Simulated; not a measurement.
# Ni2NdSi2, PBE: a self-consistent calculation at fixed positions

Program: an electronic-structure code (development build), plane waves with its own PAW datasets. The cell is strained, with displaced atoms. It was generated, and needn't be a real material.

## Input

Lengths are in Å, energies in eV and positions fractional. Keys for the starting density, mixing and convergence are left out.

```yaml
crystal:
  lattice:
    - [-0.011292, 4.043177, -0.067129]
    - [4.317367, -0.011292, 0.11014]
    - [2.02162, 2.09604, -4.876982]
  atoms:
    - { symbol: Ni, position: [0.777802, 0.279685, 0.514971] }
    - { symbol: Ni, position: [0.27114, 0.747408, 0.495429] }
    - { symbol: Nd, position: [0.038967, 0.973578, 0.056118] }
    - { symbol: Si, position: [0.463338, 0.430946, 0.218197] }
    - { symbol: Si, position: [0.638026, 0.602928, 0.791792] }
kpoints:
  mp_grid: { grid: [5, 5, 4], shift: [0.0, 0.5, 0.5] }
magnetization:
  spin_polarized: false
scf:
  occupations: { method: fermi_dirac }
  lower_state_search: "off"
hamiltonian:
  pseudopotentials: { kind: paw }
  xc: pbe
basis:
  ecutwfc: 420
```

## Result

- Free energy: -20283.0838 eV per cell, -4056.6168 eV per atom (its zero depends on the PAW datasets)
- Energy extrapolated to zero smearing: -20282.7750 eV per cell
- Valence electrons: 58
- k-points at the start of the run: 50
- Spin: not polarised

Electrons near each atom are the smooth valence density's integral over a sphere (radii in Å: Ni 1.38, Nd 1.40, Si 1.40). The spheres may overlap, only waves up to 11 Å⁻¹ are summed, and the values aren't ionic charges.

| Atom | Electrons |
|---|---|
| Ni 1 | 17.59 |
| Ni 2 | 17.63 |
| Nd 3 | 11.52 |
| Si 4 | 3.73 |
| Si 5 | 3.64 |

Long-wave Fourier components of the smooth valence density, as its integral over the cell times exp(-iG·r), in electrons:

| h k l | d, Å | Re | Im |
|---|---|---|---|
| 0 0 1 | 4.892 | -21.3 | -2.53 |
| 0 1 0 | 4.025 | 2.17 | 2.12 |
| 0 1 1 | 3.873 | 10.7 | -1.78 |
| 1 0 1 | 3.779 | 2.07 | -3.38 |
| 1 0 0 | 3.693 | 5.71 | -1.15 |
| 1 -1 0 | 2.955 | -19.0 | -1.16 |
| 1 1 1 | 2.943 | -18.0 | 3.57 |
| 0 1 -1 | 2.669 | 6.18 | 2.67 |
| 1 -1 1 | 2.599 | 29.2 | -6.25 |
| 1 0 2 | 2.579 | 7.10 | -5.27 |
| 0 1 2 | 2.538 | -0.58 | -1.89 |
| 1 1 0 | 2.535 | 29.5 | -6.47 |
| 1 1 2 | 2.509 | 26.3 | -10.7 |
| 1 0 -1 | 2.498 | 6.14 | 0.33 |

This state isn't known to be the ground state.
